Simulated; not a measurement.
# FeInZn2S4, PBE: a self-consistent calculation at fixed positions

Program: an electronic-structure code (development build), plane waves with its own PAW datasets. The cell is a known structure type with other elements put in, then strained and with its atoms displaced. It was generated, and needn't be a real material.

## Input

Lengths are in Å, energies in eV and positions fractional. Keys for the starting density, mixing and convergence are left out.

```yaml
crystal:
  lattice:
    - [-0.079268, 5.56708, 0.152429]
    - [5.566967, -0.079268, 0.052725]
    - [2.693512, 2.598382, -5.209621]
  atoms:
    - { symbol: Fe, position: [0.016166, 0.979537, 0.034135] }
    - { symbol: In, position: [0.472256, 0.480383, 0.980515] }
    - { symbol: Zn, position: [0.245347, 0.738376, 0.480284] }
    - { symbol: Zn, position: [0.734704, 0.209648, 0.516359] }
    - { symbol: S, position: [0.345802, 0.415931, 0.725513] }
    - { symbol: S, position: [0.629579, 0.081639, 0.278945] }
    - { symbol: S, position: [0.876991, 0.877177, 0.723085] }
    - { symbol: S, position: [0.097767, 0.566592, 0.305567] }
kpoints:
  mp_grid: { grid: [4, 4, 4], shift: [0.0, 0.0, 0.0] }
magnetization:
  spin_polarized: false
scf:
  occupations: { method: fermi_dirac }
  lower_state_search: "off"
hamiltonian:
  pseudopotentials: { kind: paw }
  xc: pbe
basis:
  ecutwfc: 420
```

## Result

- Free energy: -20324.9847 eV per cell, -2540.6231 eV per atom (its zero depends on the PAW datasets)
- Energy extrapolated to zero smearing: -20324.7903 eV per cell
- Valence electrons: 77
- k-points at the start of the run: 36
- Spin: not polarised

Electrons near each atom are the smooth valence density's integral over a sphere (radii in Å: Fe 1.40, In 1.40, Zn 1.40, S 1.32). The spheres may overlap, only waves up to 11 Å⁻¹ are summed, and the values aren't ionic charges.

| Atom | Electrons |
|---|---|
| Fe 1 | 15.28 |
| In 2 | 11.66 |
| Zn 3 | 11.86 |
| Zn 4 | 11.62 |
| S 5 | 5.68 |
| S 6 | 5.45 |
| S 7 | 5.41 |
| S 8 | 5.55 |

Long-wave Fourier components of the smooth valence density, as its integral over the cell times exp(-iG·r), in electrons:

| h k l | d, Å | Re | Im |
|---|---|---|---|
| 0 0 1 | 5.305 | -0.37 | -1.73 |
| 1 0 0 | 5.040 | 4.39 | -3.10 |
| 0 1 0 | 4.969 | 4.65 | 1.34 |
| 0 1 1 | 4.888 | 3.86 | -4.64 |
| 1 0 1 | 4.816 | 2.37 | -6.78 |
| 1 -1 0 | 3.992 | 2.85 | 2.94 |
| 1 1 1 | 3.876 | 2.53 | -3.04 |
| 1 -1 -1 | 3.229 | 37.6 | -14.4 |
| 1 1 0 | 3.211 | 34.3 | 17.9 |
| 1 -1 1 | 3.152 | 35.9 | 4.99 |
| 1 0 -1 | 3.062 | 5.04 | 1.13 |
| 1 1 2 | 3.055 | 34.2 | -7.12 |
| 0 1 -1 | 3.013 | 1.08 | 3.48 |
| 0 1 2 | 2.958 | 1.82 | -7.22 |

This state isn't known to be the ground state.
